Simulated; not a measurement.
# Hg2W2O8, a composed functional: a self-consistent calculation at fixed positions

Program: an electronic-structure code (development build), plane waves with its own PAW datasets. The cell matches entry 2010794 of the Crystallography Open Database, at 1.027 times its volume per atom.

## Input

Lengths are in Å, energies in eV and positions fractional. Keys for the starting density, mixing and convergence are left out.

```yaml
crystal:
  lattice:
    - [5.73155277, 3.03337509, 0.0]
    - [5.73155277, -3.03337509, 0.0]
    - [2.04297875, 0.0, -4.77604845]
  atoms:
    - { symbol: Hg, position: [0.5, 0.0, 0.0] }
    - { symbol: Hg, position: [0.0, 0.5, 0.5] }
    - { symbol: W, position: [0.1879, 0.8121, 0.75] }
    - { symbol: W, position: [0.8121, 0.1879, 0.25] }
    - { symbol: O, position: [0.1884, 0.0048, 0.9721] }
    - { symbol: O, position: [0.9952, 0.8116, 0.5279] }
    - { symbol: O, position: [0.8116, 0.9952, 0.0279] }
    - { symbol: O, position: [0.0048, 0.1884, 0.4721] }
    - { symbol: O, position: [0.4838, 0.7482, 0.5255] }
    - { symbol: O, position: [0.2518, 0.5162, 0.9745] }
    - { symbol: O, position: [0.5162, 0.2518, 0.4745] }
    - { symbol: O, position: [0.7482, 0.4838, 0.0255] }
kpoints:
  mp_grid: { grid: [4, 4, 4], shift: [0.0, 0.0, 0.0] }
magnetization:
  spin_polarized: false
scf:
  occupations: { method: fermi_dirac }
  lower_state_search: "off"
hamiltonian:
  pseudopotentials: { kind: paw }
  xc: { exchange: rpbe, correlation: pbe }
basis:
  ecutwfc: 420
```

## Result

- Free energy: -53003.6784 eV per cell, -4416.9732 eV per atom (its zero depends on the PAW datasets)
- Energy extrapolated to zero smearing: -53003.6784 eV per cell
- Valence electrons: 116
- k-points at the start of the run: 24
- Spin: not polarised

Electrons near each atom are the smooth valence density's integral over a sphere (radii in Å: Hg 1.40, W 1.40, O 0.95). The spheres may overlap, only waves up to 11 Å⁻¹ are summed, and the values aren't ionic charges.

| Atom | Electrons |
|---|---|
| Hg 1 | 18.56 |
| Hg 2 | 18.56 |
| W 3 | 13.54 |
| W 4 | 13.54 |
| O 5 | 5.76 |
| O 6 | 5.76 |
| O 7 | 5.76 |
| O 8 | 5.76 |
| O 9 | 5.73 |
| O 10 | 5.73 |
| O 11 | 5.73 |
| O 12 | 5.73 |

Long-wave Fourier components of the smooth valence density, as its integral over the cell times exp(-iG·r), in electrons:

| h k l | d, Å | Re | Im |
|---|---|---|---|
| 1 1 0 | 5.270 | -1.81 | 0.00 |
| 0 1 0 | 5.258 | 12.2 | 0.00 |
| 1 0 0 | 5.258 | 12.2 | 0.00 |
| 0 1 1 | 3.941 | 5.89 | 0.00 |
| 1 0 1 | 3.941 | -5.89 | 0.00 |
| 0 1 -1 | 3.234 | 40.2 | 0.00 |
| 1 0 -1 | 3.234 | -40.2 | 0.00 |
| 1 2 1 | 3.084 | -38.8 | 0.00 |
| 2 1 1 | 3.084 | 38.8 | 0.00 |
| 1 2 0 | 3.040 | 8.73 | 0.00 |
| 2 1 0 | 3.040 | 8.73 | 0.00 |
| 1 -1 0 | 3.033 | -29.8 | 0.00 |
| 2 2 0 | 2.635 | 6.39 | 0.00 |
| 0 2 0 | 2.629 | 15.6 | 0.00 |

This state isn't known to be the ground state.
